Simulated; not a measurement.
# In4Ca8, PBE: a self-consistent calculation at fixed positions

Program: an electronic-structure code (development build), plane waves with its own PAW datasets. The cell is a known structure type with other elements put in, then strained and with its atoms displaced. It was generated, and needn't be a real material.

## Input

Lengths are in Å, energies in eV and positions fractional. Keys for the starting density, mixing and convergence are left out.

```yaml
crystal:
  lattice:
    - [7.946029, -0.111187, -0.0284]
    - [-0.067805, 4.901784, -0.044474]
    - [-0.032509, -0.08348, 9.500212]
  atoms:
    - { symbol: In, position: [0.265644, 0.265089, 0.37686] }
    - { symbol: In, position: [0.229665, 0.727447, 0.86748] }
    - { symbol: In, position: [0.764675, 0.236055, 0.102274] }
    - { symbol: In, position: [0.73635, 0.740668, 0.624251] }
    - { symbol: Ca, position: [0.029092, 0.225479, 0.672631] }
    - { symbol: Ca, position: [0.465302, 0.723286, 0.169142] }
    - { symbol: Ca, position: [0.541044, 0.255732, 0.818272] }
    - { symbol: Ca, position: [0.986146, 0.742289, 0.317974] }
    - { symbol: Ca, position: [0.155173, 0.217472, 0.082372] }
    - { symbol: Ca, position: [0.341303, 0.758849, 0.563611] }
    - { symbol: Ca, position: [0.660225, 0.209076, 0.450935] }
    - { symbol: Ca, position: [0.873433, 0.756625, 0.949591] }
kpoints:
  mp_grid: { grid: [3, 4, 2], shift: [0.0, 0.0, 0.5] }
magnetization:
  spin_polarized: false
scf:
  occupations: { method: fermi_dirac }
  lower_state_search: "off"
hamiltonian:
  pseudopotentials: { kind: paw }
  xc: pbe
basis:
  ecutwfc: 420
```

## Result

- Free energy: -36929.5792 eV per cell, -3077.4649 eV per atom (its zero depends on the PAW datasets)
- Energy extrapolated to zero smearing: -36929.3983 eV per cell
- Valence electrons: 132
- k-points at the start of the run: 12
- Spin: not polarised

Electrons near each atom are the smooth valence density's integral over a sphere (radii in Å: In 1.40, Ca 1.40). The spheres may overlap, only waves up to 11 Å⁻¹ are summed, and the values aren't ionic charges.

| Atom | Electrons |
|---|---|
| In 1 | 11.59 |
| In 2 | 11.55 |
| In 3 | 11.56 |
| In 4 | 11.56 |
| Ca 5 | 8.38 |
| Ca 6 | 8.36 |
| Ca 7 | 8.37 |
| Ca 8 | 8.38 |
| Ca 9 | 8.51 |
| Ca 10 | 8.50 |
| Ca 11 | 8.47 |
| Ca 12 | 8.53 |

Long-wave Fourier components of the smooth valence density, as its integral over the cell times exp(-iG·r), in electrons:

| h k l | d, Å | Re | Im |
|---|---|---|---|
| 0 0 1 | 9.499 | 0.27 | 0.97 |
| 1 0 0 | 7.944 | 2.41 | -1.41 |
| 1 0 -1 | 6.116 | 9.49 | 2.25 |
| 1 0 1 | 6.072 | 4.09 | 0.43 |
| 0 1 0 | 4.900 | 1.32 | 0.32 |
| 0 0 2 | 4.749 | 5.53 | -3.97 |
| 0 1 -1 | 4.387 | 11.3 | 0.48 |
| 0 1 1 | 4.323 | -12.7 | 0.03 |
| 1 -1 0 | 4.223 | -0.21 | 1.23 |
| 1 1 0 | 4.119 | 4.18 | 4.22 |
| 1 0 -2 | 4.090 | -18.1 | 4.61 |
| 1 0 2 | 4.063 | 17.8 | 5.77 |
| 2 0 0 | 3.972 | -20.0 | -1.63 |
| 1 -1 1 | 3.876 | -5.43 | -4.12 |

This state isn't known to be the ground state.
